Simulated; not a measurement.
# SiF6N2, r2SCAN: a self-consistent calculation at fixed positions

Program: an electronic-structure code (development build), plane waves with its own PAW datasets. The cell is strained, with displaced atoms. It was generated, and needn't be a real material.

## Input

Lengths are in Å, energies in eV and positions fractional. Keys for the starting density, mixing and convergence are left out.

```yaml
crystal:
  lattice:
    - [5.926044, -0.022744, 0.008486]
    - [-2.982719, 5.125512, 0.009752]
    - [0.007028, 0.013383, 4.897505]
  atoms:
    - { symbol: Si, position: [0.011328, 0.008807, 0.962832] }
    - { symbol: F, position: [0.145886, 0.844443, 0.218411] }
    - { symbol: F, position: [0.145402, 0.271987, 0.235968] }
    - { symbol: F, position: [0.75399, 0.839703, 0.182552] }
    - { symbol: F, position: [0.916936, 0.172532, 0.773676] }
    - { symbol: F, position: [0.300375, 0.139003, 0.816249] }
    - { symbol: F, position: [0.859877, 0.73143, 0.770382] }
    - { symbol: "N", position: [0.320572, 0.651218, 0.253585] }
    - { symbol: "N", position: [0.666368, 0.335302, 0.777647] }
kpoints:
  mp_grid: { grid: [4, 4, 4], shift: [0.5, 0.0, 0.0] }
magnetization:
  spin_polarized: false
scf:
  occupations: { method: cold, width: 0.1099 }
  lower_state_search: "off"
hamiltonian:
  pseudopotentials: { kind: paw }
  xc: r2scan
total_charge: -2
basis:
  ecutwfc: 500
```

## Result

- Free energy: -6253.4101 eV per cell, -694.8233 eV per atom (its zero depends on the PAW datasets)
- Energy extrapolated to zero smearing: -6253.4080 eV per cell
- Valence electrons: 58
- k-points at the start of the run: 32
- Spin: not polarised

Electrons near each atom are the smooth valence density's integral over a sphere (radii in Å: Si 1.40, F 0.96, N 1.02). The spheres may overlap, only waves up to 11 Å⁻¹ are summed, and the values aren't ionic charges.

| Atom | Electrons |
|---|---|
| Si 1 | 7.04 |
| F 2 | 6.71 |
| F 3 | 6.73 |
| F 4 | 6.81 |
| F 5 | 6.84 |
| F 6 | 6.84 |
| F 7 | 6.81 |
| N 8 | 4.22 |
| N 9 | 4.25 |

Long-wave Fourier components of the smooth valence density, as its integral over the cell times exp(-iG·r), in electrons:

| h k l | d, Å | Re | Im |
|---|---|---|---|
| 1 -1 0 | 5.145 | 13.7 | -1.90 |
| 0 1 0 | 5.114 | 10.0 | -0.09 |
| 1 0 0 | 5.110 | 13.9 | -1.92 |
| 0 0 1 | 4.897 | 11.5 | 0.37 |
| 1 -1 -1 | 3.548 | -5.90 | -1.89 |
| 0 1 1 | 3.547 | 17.6 | 0.77 |
| 1 -1 1 | 3.547 | 15.4 | -1.66 |
| 1 0 1 | 3.545 | -9.95 | 0.31 |
| 0 1 -1 | 3.527 | -8.37 | -0.76 |
| 1 0 -1 | 3.527 | 14.9 | 0.54 |
| 1 -2 0 | 2.965 | -1.18 | -2.62 |
| 2 -1 0 | 2.963 | 2.33 | 6.26 |
| 1 1 0 | 2.945 | -1.39 | -0.86 |
| 2 -2 0 | 2.572 | -11.7 | 2.46 |

This state isn't known to be the ground state.
